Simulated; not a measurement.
# Zn2CaSb2, PBE: a self-consistent calculation at fixed positions

Program: an electronic-structure code (development build), plane waves with its own PAW datasets. The cell is strained, with displaced atoms. It was generated, and needn't be a real material.

## Input

Lengths are in Å, energies in eV and positions fractional. Keys for the starting density, mixing and convergence are left out.

```yaml
crystal:
  lattice:
    - [4.495425, -0.019574, -0.00456]
    - [-2.264664, 3.910176, -0.002927]
    - [-0.007664, -0.010106, 7.560893]
  atoms:
    - { symbol: Zn, position: [0.313955, 0.665116, 0.647504] }
    - { symbol: Zn, position: [0.694822, 0.355317, 0.370873] }
    - { symbol: Ca, position: [0.003862, 0.995502, 0.982558] }
    - { symbol: Sb, position: [0.332503, 0.692946, 0.25876] }
    - { symbol: Sb, position: [0.677994, 0.353106, 0.723563] }
kpoints:
  mp_grid: { grid: [5, 5, 3], shift: [0.5, 0.5, 0.0] }
magnetization:
  spin_polarized: false
scf:
  occupations: { method: fermi_dirac }
  lower_state_search: "off"
hamiltonian:
  pseudopotentials: { kind: paw }
  xc: pbe
basis:
  ecutwfc: 420
```

## Result

- Free energy: -21425.9536 eV per cell, -4285.1907 eV per atom (its zero depends on the PAW datasets)
- Energy extrapolated to zero smearing: -21425.9479 eV per cell
- Valence electrons: 64
- k-points at the start of the run: 38
- Spin: not polarised

Electrons near each atom are the smooth valence density's integral over a sphere (radii in Å: Zn 1.40, Ca 1.40, Sb 1.40). The spheres may overlap, only waves up to 11 Å⁻¹ are summed, and the values aren't ionic charges.

| Atom | Electrons |
|---|---|
| Zn 1 | 11.20 |
| Zn 2 | 11.19 |
| Ca 3 | 8.36 |
| Sb 4 | 13.22 |
| Sb 5 | 13.31 |

Long-wave Fourier components of the smooth valence density, as its integral over the cell times exp(-iG·r), in electrons:

| h k l | d, Å | Re | Im |
|---|---|---|---|
| 0 0 1 | 7.561 | -8.68 | 1.57 |
| 1 -1 0 | 3.910 | -15.8 | -2.09 |
| 0 1 0 | 3.900 | -14.3 | 2.39 |
| 1 0 0 | 3.880 | -10.3 | 0.36 |
| 0 0 2 | 3.780 | -17.2 | -0.45 |
| 1 -1 -1 | 3.473 | 8.71 | -0.17 |
| 1 -1 1 | 3.472 | 18.8 | 3.40 |
| 0 1 -1 | 3.470 | 8.18 | 2.65 |
| 0 1 1 | 3.462 | 19.6 | -0.18 |
| 1 0 -1 | 3.457 | 16.0 | -2.73 |
| 1 0 1 | 3.448 | 6.72 | -1.31 |
| 1 -1 -2 | 2.718 | 5.35 | -3.11 |
| 0 1 -2 | 2.718 | 4.03 | -4.30 |
| 1 -1 2 | 2.717 | 25.0 | 1.02 |

This state isn't known to be the ground state.
